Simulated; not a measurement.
# Na3F3O3Mo, a composed functional: a self-consistent calculation at fixed positions

Program: an electronic-structure code (development build), plane waves with its own PAW datasets. The cell is a slab in vacuum. It was generated, and needn't be a real material.

## Input

Lengths are in Å, energies in eV and positions fractional. Keys for the starting density, mixing and convergence are left out.

```yaml
crystal:
  lattice:
    - [6.080102, 0.0, 0.0]
    - [-0.178159, 5.691378, 0.0]
    - [0.0, 0.0, 13.285208]
  atoms:
    - { symbol: Na, position: [0.628907, 0.873933, 0.223512] }
    - { symbol: F, position: [0.777121, 0.729193, 0.061595] }
    - { symbol: F, position: [0.876718, 0.147348, 0.131154] }
    - { symbol: F, position: [0.028282, 0.757219, 0.230294] }
    - { symbol: O, position: [0.333781, 0.053636, 0.121086] }
    - { symbol: O, position: [0.225935, 0.597069, 0.055395] }
    - { symbol: O, position: [0.533311, 0.466144, 0.266259] }
    - { symbol: Mo, position: [0.110349, 0.885438, 0.070538] }
    - { symbol: Na, position: [0.116725, 0.375217, 0.220103] }
    - { symbol: Na, position: [0.584163, 0.378575, 0.081689] }
kpoints:
  mp_grid: { grid: [3, 3, 1], shift: [0.0, 0.5, 0.0] }
magnetization:
  spin_polarized: true
scf:
  occupations: { method: fermi_dirac, width: 0.0183 }
hamiltonian:
  pseudopotentials: { kind: paw }
  xc: { exchange: b88, correlation: pbe }
basis:
  ecutwfc: 420
```

## Result

- Free energy: -13573.4744 eV per cell, -1357.3474 eV per atom (its zero depends on the PAW datasets)
- Energy extrapolated to zero smearing: -13573.4744 eV per cell
- Valence electrons: 80
- k-points at the start of the run: 5
- Spin: collinear
- Total spin moment of the cell: about 0.0 μB

Electrons near each atom are the smooth valence density's integral over a sphere (radii in Å: Na 1.40, F 0.96, O 0.95, Mo 1.40). The spheres may overlap, only waves up to 11 Å⁻¹ are summed, and the values aren't ionic charges. The spin moments are the program's own, from other spheres that don't overlap.

| Atom | Electrons | Spin moment, μB |
|---|---|---|
| Na 1 | 8.21 | 0.00 |
| F 2 | 6.68 | 0.01 |
| F 3 | 6.70 | 0.00 |
| F 4 | 6.65 | 0.04 |
| O 5 | 5.68 | -0.02 |
| O 6 | 5.60 | -0.02 |
| O 7 | 5.32 | -0.93 |
| Mo 8 | 13.06 | 0.38 |
| Na 9 | 8.26 | 0.00 |
| Na 10 | 8.26 | 0.00 |

Long-wave Fourier components of the smooth valence density, as its integral over the cell times exp(-iG·r), in electrons:

| h k l | d, Å | Re | Im |
|---|---|---|---|
| 0 0 1 | 13.285 | 44.1 | -54.1 |
| 0 0 2 | 6.643 | -6.87 | -43.3 |
| 1 0 0 | 6.077 | 7.20 | -2.01 |
| 0 1 0 | 5.691 | 1.05 | 10.2 |
| 1 0 1 | 5.526 | 6.45 | -6.60 |
| 1 0 -1 | 5.526 | 6.40 | 1.10 |
| 0 1 1 | 5.231 | 8.64 | 6.70 |
| 0 1 -1 | 5.231 | 0.01 | 6.90 |
| 1 0 2 | 4.484 | -0.27 | -9.19 |
| 1 0 -2 | 4.484 | 2.77 | 3.88 |
| 0 0 3 | 4.428 | -9.09 | -11.8 |
| 0 1 2 | 4.322 | 4.43 | -4.09 |
| 0 1 -2 | 4.322 | 0.99 | 10.9 |
| 1 -1 0 | 4.221 | 8.11 | -7.35 |

This state isn't known to be the ground state.
